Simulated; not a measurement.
# Dy4Cu4S8, r2SCAN: a self-consistent calculation at fixed positions

Program: an electronic-structure code (development build), plane waves with its own PAW datasets. The cell is a known structure type with other elements put in, at an estimated volume. It was generated, and needn't be a real material.

## Input

Lengths are in Å, energies in eV and positions fractional. Keys for the starting density, mixing and convergence are left out.

```yaml
crystal:
  lattice:
    - [6.484295, 0.0, 0.0]
    - [0.0, 7.144572, 0.0]
    - [-1.025688, 0.0, 6.713844]
  atoms:
    - { symbol: Dy, position: [0.80755, 0.05263, 0.19761] }
    - { symbol: Dy, position: [0.19245, 0.55263, 0.30239] }
    - { symbol: Dy, position: [0.19245, 0.94737, 0.80239] }
    - { symbol: Dy, position: [0.80755, 0.44737, 0.69761] }
    - { symbol: Cu, position: [0.4135, 0.1558, 0.4372] }
    - { symbol: Cu, position: [0.5865, 0.6558, 0.0628] }
    - { symbol: Cu, position: [0.5865, 0.8442, 0.5628] }
    - { symbol: Cu, position: [0.4135, 0.3442, 0.9372] }
    - { symbol: S, position: [0.4116, 0.6161, 0.7196] }
    - { symbol: S, position: [0.5884, 0.1161, 0.7804] }
    - { symbol: S, position: [0.5884, 0.3839, 0.2804] }
    - { symbol: S, position: [0.4116, 0.8839, 0.2196] }
    - { symbol: S, position: [0.0832, 0.2279, 0.5008] }
    - { symbol: S, position: [0.9168, 0.7279, 0.9992] }
    - { symbol: S, position: [0.9168, 0.7721, 0.4992] }
    - { symbol: S, position: [0.0832, 0.2721, 0.0008] }
kpoints:
  mp_grid: { grid: [3, 3, 3], shift: [0.5, 0.5, 0.5] }
magnetization:
  spin_polarized: false
scf:
  occupations: { method: fermi_dirac }
  lower_state_search: standard
hamiltonian:
  pseudopotentials: { kind: paw }
  xc: r2scan
basis:
  ecutwfc: 500
```

## Result

- Free energy: -76249.6823 eV per cell, -4765.6051 eV per atom (its zero depends on the PAW datasets)
- Valence electrons: 204
- Spin: not polarised

Electrons near each atom are the smooth valence density's integral over a sphere (radii in Å: Dy 1.40, Cu 1.40, S 1.32). The spheres may overlap, only waves up to 11 Å⁻¹ are summed, and the values aren't ionic charges.

| Atom | Electrons |
|---|---|
| Dy 1 | 17.72 |
| Dy 2 | 17.72 |
| Dy 3 | 17.72 |
| Dy 4 | 17.72 |
| Cu 5 | 18.66 |
| Cu 6 | 18.66 |
| Cu 7 | 18.66 |
| Cu 8 | 18.66 |
| S 9 | 5.44 |
| S 10 | 5.44 |
| S 11 | 5.44 |
| S 12 | 5.44 |
| S 13 | 5.44 |
| S 14 | 5.44 |
| S 15 | 5.44 |
| S 16 | 5.44 |

Long-wave Fourier components of the smooth valence density, as the integral over the cell of the density times exp(-iG·r), in electrons:

| h k l | d, Å | Re | Im |
|---|---|---|---|
| 1 0 0 | 6.410 | -35.5 | 0.00 |
| 0 1 1 | 4.893 | -15.1 | 0.00 |
| 0 1 -1 | 4.893 | -15.1 | 0.00 |
| 1 1 0 | 4.771 | -12.2 | 0.00 |
| 1 -1 0 | 4.771 | 12.2 | 0.00 |
| 1 1 -1 | 4.114 | -5.80 | 0.00 |
| 1 -1 -1 | 4.114 | -5.80 | 0.00 |
| 1 1 1 | 3.698 | 65.9 | 0.00 |
| 1 -1 1 | 3.698 | 65.9 | 0.00 |
| 0 2 0 | 3.572 | 8.89 | 0.00 |
| 0 0 2 | 3.357 | 1.08 | 0.00 |
| 2 0 0 | 3.205 | -0.28 | 0.00 |
| 1 0 -2 | 3.178 | -80.6 | 0.00 |
| 0 2 1 | 3.154 | -40.2 | 0.00 |

This state isn't known to be the ground state. Spin polarisation was switched off, and a magnetic state may lie much lower.
